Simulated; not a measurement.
# SSc, a composed functional: a self-consistent calculation at fixed positions

Program: an electronic-structure code (development build), plane waves with its own PAW datasets. The cell is a known structure type with other elements put in, at an estimated volume. It was generated, and needn't be a real material.

## Input

Lengths are in Å, energies in eV and positions fractional. Keys for the starting density, mixing and convergence are left out.

```yaml
crystal:
  lattice:
    - [0.0, 2.653218, 2.653218]
    - [2.653218, 0.0, 2.653218]
    - [2.653218, 2.653218, 0.0]
  atoms:
    - { symbol: S, position: [0.5, 0.5, 0.5] }
    - { symbol: Sc, position: [0.0, 0.0, 0.0] }
kpoints:
  mp_grid: { grid: [6, 6, 6], shift: [0.0, 0.0, 0.0] }
magnetization:
  spin_polarized: false
scf:
  occupations: { method: fermi_dirac, width: 0.0398 }
  lower_state_search: "off"
hamiltonian:
  pseudopotentials: { kind: paw }
  xc: { exchange: pbe, correlation: lda }
basis:
  ecutwfc: 420
```

## Result

- Free energy: -3080.4448 eV per cell, -1540.2224 eV per atom (its zero depends on the PAW datasets)
- Energy extrapolated to zero smearing: -3080.4419 eV per cell
- Valence electrons: 17
- k-points at the start of the run: 16
- Spin: not polarised

Electrons near each atom are the smooth valence density's integral over a sphere (radii in Å: S 1.32, Sc 1.40). The spheres may overlap, only waves up to 11 Å⁻¹ are summed, and the values aren't ionic charges.

| Atom | Electrons |
|---|---|
| S 1 | 5.56 |
| Sc 2 | 9.59 |

Long-wave Fourier components of the smooth valence density, as its integral over the cell times exp(-iG·r), in electrons:

| h k l | d, Å | Re | Im |
|---|---|---|---|
| 0 0 1 | 3.064 | 3.66 | 0.00 |
| 0 1 0 | 3.064 | 3.66 | 0.00 |
| 1 0 0 | 3.064 | 3.66 | 0.00 |
| 1 1 1 | 3.064 | 3.66 | 0.00 |
| 0 1 1 | 2.653 | 7.82 | 0.00 |
| 1 0 1 | 2.653 | 7.82 | 0.00 |
| 1 1 0 | 2.653 | 7.82 | 0.00 |
| 0 1 -1 | 1.876 | 4.32 | 0.00 |
| 1 0 -1 | 1.876 | 4.32 | 0.00 |
| 1 1 2 | 1.876 | 4.32 | 0.00 |
| 1 2 1 | 1.876 | 4.32 | 0.00 |
| 1 -1 0 | 1.876 | 4.32 | 0.00 |
| 2 1 1 | 1.876 | 4.32 | 0.00 |
| 0 1 2 | 1.600 | 2.73 | 0.00 |

This state isn't known to be the ground state.
